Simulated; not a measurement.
# CuO4V2, PBE with spin-orbit coupling: a self-consistent calculation at fixed positions

Program: an electronic-structure code (development build), plane waves with its own PAW datasets. The cell is a known structure type with other elements put in, then strained and with its atoms displaced. It was generated, and needn't be a real material.

## Input

Lengths are in Å, energies in eV and positions fractional. Keys for the starting density, mixing and convergence are left out.

```yaml
crystal:
  lattice:
    - [-0.040784, 3.502425, 0.03508]
    - [3.545971, -0.040784, -0.017397]
    - [1.779149, 1.677275, -5.407756]
  atoms:
    - { symbol: Cu, position: [0.016917, 0.037961, 0.00943], spin: 1, spin_axis: [-0.78091, 0.59073, -0.20302] }
    - { symbol: O, position: [0.526495, 0.961212, 0.029795] }
    - { symbol: O, position: [0.03796, 0.531576, 0.011156] }
    - { symbol: V, position: [0.339847, 0.352108, 0.302774], spin: 2, spin_axis: [-0.78091, 0.59073, -0.20302] }
    - { symbol: V, position: [0.648182, 0.66652, 0.705847], spin: 2, spin_axis: [-0.78091, 0.59073, -0.20302] }
    - { symbol: O, position: [0.691387, 0.260851, 0.519363] }
    - { symbol: O, position: [0.257397, 0.789313, 0.473344] }
kpoints:
  mp_grid: { grid: [5, 5, 4], shift: [0.0, 0.0, 0.0] }
magnetization:
  noncollinear: true
  spin_orbit: true
scf:
  occupations: { method: fermi_dirac }
hamiltonian:
  pseudopotentials: { kind: paw_fr }
  xc: pbe
basis:
  ecutwfc: 420
```

## Result

- Free energy: -14719.3305 eV per cell, -2102.7615 eV per atom (its zero depends on the PAW datasets)
- Energy extrapolated to zero smearing: -14719.3008 eV per cell
- Valence electrons: 69
- k-points at the start of the run: 100
- Spin: spinor wavefunctions
- Total spin moment of the cell: about (-3.1, 2.3, -0.8) μB

Electrons near each atom are the smooth valence density's integral over a sphere (radii in Å: Cu 1.40, O 0.95, V 1.40). The spheres may overlap, only waves up to 11 Å⁻¹ are summed, and the values aren't ionic charges. The spin moments are the program's own, under a smooth weight round each atom that overlaps its neighbours', so an atom can show some of a neighbour's spin and they needn't add up to the total.

| Atom | Electrons | Spin moment (x, y, z), μB |
|---|---|---|
| Cu 1 | 20.73 | -0.04, 0.03, -0.01 |
| O 2 | 5.83 | -0.06, 0.04, -0.01 |
| O 3 | 5.81 | -0.07, 0.06, -0.02 |
| V 4 | 12.52 | -1.28, 0.97, -0.33 |
| V 5 | 12.14 | -1.39, 1.05, -0.36 |
| O 6 | 5.72 | -0.17, 0.13, -0.04 |
| O 7 | 5.72 | -0.16, 0.12, -0.04 |

Long-wave Fourier components of the smooth valence density, as its integral over the cell times exp(-iG·r), in electrons:

| h k l | d, Å | Re | Im |
|---|---|---|---|
| 0 0 1 | 5.416 | 10.5 | -2.51 |
| 0 1 1 | 3.379 | 3.99 | -2.03 |
| 0 1 0 | 3.360 | 5.76 | -1.05 |
| 1 0 0 | 3.351 | 2.99 | -2.67 |
| 1 0 1 | 3.312 | 4.65 | -2.31 |
| 0 0 2 | 2.708 | 17.1 | -2.70 |
| 0 1 2 | 2.542 | 24.6 | -5.20 |
| 1 0 -1 | 2.539 | 29.8 | -0.10 |
| 1 -1 0 | 2.520 | 12.6 | 2.46 |
| 0 1 -1 | 2.518 | 24.8 | -0.36 |
| 1 0 2 | 2.489 | 27.1 | -2.43 |
| 1 1 1 | 2.463 | 11.4 | -3.75 |
| 1 -1 -1 | 2.304 | 8.15 | 4.69 |
| 1 -1 1 | 2.267 | 8.46 | 5.42 |

This state isn't known to be the ground state.
